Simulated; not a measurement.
# F6CoSn, a composed functional: a self-consistent calculation at fixed positions

Program: an electronic-structure code (development build), plane waves with its own PAW datasets. The cell is a slab in vacuum. It was generated, and needn't be a real material. It carries a charge of +1 e.

## Input

Lengths are in Å, energies in eV and positions fractional. Keys for the starting density, mixing and convergence are left out.

```yaml
crystal:
  lattice:
    - [5.378097, 0.0, 0.0]
    - [-2.698482, 4.898299, 0.0]
    - [0.0, 0.0, 16.267133]
  atoms:
    - { symbol: F, position: [0.836833, 0.212874, 0.029898] }
    - { symbol: F, position: [0.679365, 0.048746, 0.195692] }
    - { symbol: F, position: [0.198751, 0.111964, 0.145185] }
    - { symbol: F, position: [0.290692, 0.714524, 0.062186] }
    - { symbol: F, position: [0.824119, 0.550101, 0.188544] }
    - { symbol: F, position: [0.28594, 0.45771, 0.232812] }
    - { symbol: Co, position: [0.570394, 0.460984, 0.057077] }
    - { symbol: Sn, position: [0.252197, 0.842413, 0.179007] }
kpoints:
  mp_grid: { grid: [4, 4, 1], shift: [0.0, 0.5, 0.0] }
magnetization:
  spin_polarized: true
scf:
  occupations: { method: fermi_dirac }
hamiltonian:
  pseudopotentials: { kind: paw }
  xc: { exchange: r2scan, correlation: pbesol }
total_charge: 1
basis:
  ecutwfc: 500
```

## Result

- Free energy: -16038.1564 eV per cell, -2004.7696 eV per atom (its zero depends on the PAW datasets)
- Energy extrapolated to zero smearing: -16038.0891 eV per cell
- Valence electrons: 72
- k-points at the start of the run: 8
- Spin: collinear
- Total spin moment of the cell: about 4.0 μB

Electrons near each atom are the smooth valence density's integral over a sphere (radii in Å: F 0.96, Co 1.39, Sn 1.40). The spheres may overlap, only waves up to 11 Å⁻¹ are summed, and the values aren't ionic charges. The spin moments are the program's own, from other spheres that don't overlap.

| Atom | Electrons | Spin moment, μB |
|---|---|---|
| F 1 | 6.45 | 0.52 |
| F 2 | 6.64 | 0.04 |
| F 3 | 6.84 | 0.02 |
| F 4 | 6.68 | 0.01 |
| F 5 | 6.64 | 0.03 |
| F 6 | 6.46 | 0.47 |
| Co 7 | 15.09 | 2.79 |
| Sn 8 | 12.54 | 0.00 |

Long-wave Fourier components of the smooth valence density, as the integral over the cell of the density times exp(-iG·r), in electrons:

| h k l | d, Å | Re | Im |
|---|---|---|---|
| 0 0 1 | 16.267 | 44.1 | -47.0 |
| 0 0 2 | 8.134 | -3.29 | -44.5 |
| 0 0 3 | 5.422 | -15.7 | -10.6 |
| 0 1 0 | 4.898 | -9.35 | -0.48 |
| 1 -1 0 | 4.718 | -5.08 | -6.29 |
| 1 0 0 | 4.711 | -10.6 | -5.60 |
| 0 1 1 | 4.690 | -5.33 | -0.14 |
| 0 1 -1 | 4.690 | -11.0 | -4.59 |
| 1 -1 1 | 4.532 | -6.10 | -1.15 |
| 1 -1 -1 | 4.532 | 2.96 | -10.4 |
| 1 0 1 | 4.525 | -17.3 | 4.94 |
| 1 0 -1 | 4.525 | -0.59 | -3.89 |
| 0 1 2 | 4.196 | -6.47 | -4.07 |
| 0 1 -2 | 4.196 | -10.9 | -8.39 |

This state isn't known to be the ground state.
